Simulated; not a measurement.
# P16Sr12, PBE: a self-consistent calculation at fixed positions

Program: an electronic-structure code (development build), plane waves with its own PAW datasets. The cell is disordered. It was generated, and needn't be a real material.

## Input

Lengths are in Å, energies in eV and positions fractional. Keys for the starting density, mixing and convergence are left out.

```yaml
crystal:
  lattice:
    - [9.565995, -0.881978, 1.426506]
    - [-0.582466, 9.823754, 0.92008]
    - [1.803328, 1.415878, 9.718074]
  atoms:
    - { symbol: P, position: [0.286271, 0.014331, 0.450388] }
    - { symbol: P, position: [0.418341, 0.427951, 0.827052] }
    - { symbol: P, position: [0.917867, 0.837584, 0.669685] }
    - { symbol: P, position: [0.058796, 0.353267, 0.213641] }
    - { symbol: P, position: [0.137272, 0.757754, 0.507919] }
    - { symbol: P, position: [0.726478, 0.711611, 0.11003] }
    - { symbol: P, position: [0.34754, 0.977784, 0.129485] }
    - { symbol: P, position: [0.308916, 0.487392, 0.462542] }
    - { symbol: P, position: [0.557482, 0.155231, 0.325531] }
    - { symbol: P, position: [0.694747, 0.996488, 0.446372] }
    - { symbol: P, position: [0.564241, 0.584393, 0.935485] }
    - { symbol: P, position: [0.71871, 0.211425, 0.691759] }
    - { symbol: P, position: [0.740585, 0.387275, 0.293474] }
    - { symbol: P, position: [0.256902, 0.189958, 0.010914] }
    - { symbol: P, position: [0.318474, 0.343903, 0.226039] }
    - { symbol: P, position: [0.866753, 0.477122, 0.801892] }
    - { symbol: Sr, position: [0.668773, 0.672702, 0.589631] }
    - { symbol: Sr, position: [0.053657, 0.889456, 0.935557] }
    - { symbol: Sr, position: [0.251947, 0.661228, 0.134724] }
    - { symbol: Sr, position: [0.025924, 0.983031, 0.311267] }
    - { symbol: Sr, position: [0.950224, 0.486848, 0.472084] }
    - { symbol: Sr, position: [0.482058, 0.806679, 0.337906] }
    - { symbol: Sr, position: [0.485092, 0.903053, 0.784651] }
    - { symbol: Sr, position: [0.431621, 0.244488, 0.611027] }
    - { symbol: Sr, position: [0.045627, 0.158885, 0.615658] }
    - { symbol: Sr, position: [0.948948, 0.22333, 0.9974] }
    - { symbol: Sr, position: [0.580142, 0.260302, 0.003422] }
    - { symbol: Sr, position: [0.180789, 0.595639, 0.796514] }
kpoints:
  mp_grid: { grid: [2, 2, 2], shift: [0.0, 0.5, 0.0] }
magnetization:
  spin_polarized: false
scf:
  occupations: { method: methfessel_paxton, width: 0.0222 }
  lower_state_search: "off"
hamiltonian:
  pseudopotentials: { kind: paw }
  xc: pbe
basis:
  ecutwfc: 420
```

## Result

- Free energy: -54625.8813 eV per cell, -1950.9243 eV per atom (its zero depends on the PAW datasets)
- Energy extrapolated to zero smearing: -54625.8808 eV per cell
- Valence electrons: 200
- k-points at the start of the run: 4
- Spin: not polarised

Electrons near each atom are the smooth valence density's integral over a sphere (radii in Å: P 1.39, Sr 1.40). The spheres may overlap, only waves up to 11 Å⁻¹ are summed, and the values aren't ionic charges.

| Atom | Electrons |
|---|---|
| P 1 | 4.19 |
| P 2 | 4.30 |
| P 3 | 4.15 |
| P 4 | 4.21 |
| P 5 | 4.23 |
| P 6 | 3.97 |
| P 7 | 4.27 |
| P 8 | 4.12 |
| P 9 | 4.25 |
| P 10 | 4.22 |
| P 11 | 4.07 |
| P 12 | 4.14 |
| P 13 | 3.96 |
| P 14 | 4.19 |
| P 15 | 3.98 |
| P 16 | 4.13 |
| Sr 17 | 8.02 |
| Sr 18 | 8.02 |
| Sr 19 | 8.03 |
| Sr 20 | 8.03 |
| Sr 21 | 8.04 |
| Sr 22 | 8.04 |
| Sr 23 | 7.99 |
| Sr 24 | 8.03 |
| Sr 25 | 8.02 |
| Sr 26 | 8.02 |
| Sr 27 | 8.08 |
| Sr 28 | 8.02 |

Long-wave Fourier components of the smooth valence density, as its integral over the cell times exp(-iG·r), in electrons:

| h k l | d, Å | Re | Im |
|---|---|---|---|
| 0 1 0 | 9.407 | 1.58 | -4.56 |
| 0 0 1 | 9.124 | -5.53 | 3.86 |
| 1 0 0 | 9.017 | -0.63 | -13.2 |
| 1 0 1 | 7.951 | -8.53 | -6.37 |
| 0 1 1 | 7.709 | -3.71 | -11.3 |
| 1 -1 0 | 7.362 | -4.48 | -1.69 |
| 1 1 1 | 6.228 | 9.79 | 0.31 |
| 1 -1 1 | 5.928 | 3.16 | 2.27 |
| 1 1 0 | 5.898 | 5.25 | -4.30 |
| 0 1 -1 | 5.793 | -2.41 | 0.96 |
| 1 -1 -1 | 5.549 | -5.30 | -5.24 |
| 1 0 -1 | 5.521 | 5.47 | -6.53 |
| 1 0 2 | 4.803 | 7.49 | 3.00 |
| 2 0 1 | 4.755 | -0.15 | 5.27 |

This state isn't known to be the ground state.
